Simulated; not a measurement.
# Hg2In4W8, LDA: a self-consistent calculation at fixed positions

Program: an electronic-structure code (development build), plane waves with its own PAW datasets. The cell is a known structure type with other elements put in, at an estimated volume. It was generated, and needn't be a real material.

## Input

Lengths are in Å, energies in eV and positions fractional. Keys for the starting density, mixing and convergence are left out.

```yaml
crystal:
  lattice:
    - [0.0, 5.17264071, 5.17264071]
    - [5.17264071, 0.0, 5.17264071]
    - [5.17264071, 5.17264071, 0.0]
  atoms:
    - { symbol: Hg, position: [0.0, 0.0, 0.0] }
    - { symbol: Hg, position: [0.25, 0.25, 0.25] }
    - { symbol: In, position: [0.625, 0.625, 0.625] }
    - { symbol: In, position: [0.125, 0.625, 0.625] }
    - { symbol: In, position: [0.625, 0.625, 0.125] }
    - { symbol: In, position: [0.625, 0.125, 0.625] }
    - { symbol: W, position: [0.388, 0.388, 0.388] }
    - { symbol: W, position: [0.414, 0.862, 0.862] }
    - { symbol: W, position: [0.388, 0.388, 0.836] }
    - { symbol: W, position: [0.862, 0.414, 0.862] }
    - { symbol: W, position: [0.836, 0.388, 0.388] }
    - { symbol: W, position: [0.862, 0.862, 0.862] }
    - { symbol: W, position: [0.388, 0.836, 0.388] }
    - { symbol: W, position: [0.862, 0.862, 0.414] }
kpoints:
  mp_grid: { grid: [3, 3, 3], shift: [0.0, 0.0, 0.0] }
magnetization:
  spin_polarized: false
scf:
  occupations: { method: fermi_dirac, width: 0.0114 }
hamiltonian:
  pseudopotentials: { kind: paw }
  xc: lda
basis:
  ecutwfc: 420
```

## Result

- Free energy: -129873.1980 eV per cell, -9276.6570 eV per atom (its zero depends on the PAW datasets)
- Energy extrapolated to zero smearing: -129873.1913 eV per cell
- Valence electrons: 204
- k-points at the start of the run: 4
- Spin: not polarised

Electrons near each atom are the smooth valence density's integral over a sphere (radii in Å: Hg 1.40, In 1.40, W 1.40). The spheres may overlap, only waves up to 11 Å⁻¹ are summed, and the values aren't ionic charges.

| Atom | Electrons |
|---|---|
| Hg 1 | 19.18 |
| Hg 2 | 19.18 |
| In 3 | 12.74 |
| In 4 | 12.74 |
| In 5 | 12.74 |
| In 6 | 12.74 |
| W 7 | 12.58 |
| W 8 | 12.58 |
| W 9 | 12.58 |
| W 10 | 12.58 |
| W 11 | 12.58 |
| W 12 | 12.58 |
| W 13 | 12.58 |
| W 14 | 12.58 |

Long-wave Fourier components of the smooth valence density, as its integral over the cell times exp(-iG·r), in electrons:

| h k l | d, Å | Re | Im |
|---|---|---|---|
| 0 0 1 | 5.973 | -6.29 | 6.29 |
| 0 1 0 | 5.973 | -6.29 | 6.29 |
| 1 0 0 | 5.973 | -6.29 | 6.29 |
| 1 1 1 | 5.973 | -6.29 | -6.29 |
| 0 1 -1 | 3.658 | 30.6 | 0.00 |
| 1 0 -1 | 3.658 | 30.6 | 0.00 |
| 1 1 2 | 3.658 | 30.6 | 0.00 |
| 1 2 1 | 3.658 | 30.6 | 0.00 |
| 1 -1 0 | 3.658 | 30.6 | 0.00 |
| 2 1 1 | 3.658 | 30.6 | 0.00 |
| 0 1 2 | 3.119 | 22.0 | 22.0 |
| 0 2 1 | 3.119 | 22.0 | 22.0 |
| 1 0 2 | 3.119 | 22.0 | 22.0 |
| 1 1 -1 | 3.119 | 22.0 | -22.0 |

This state isn't known to be the ground state.
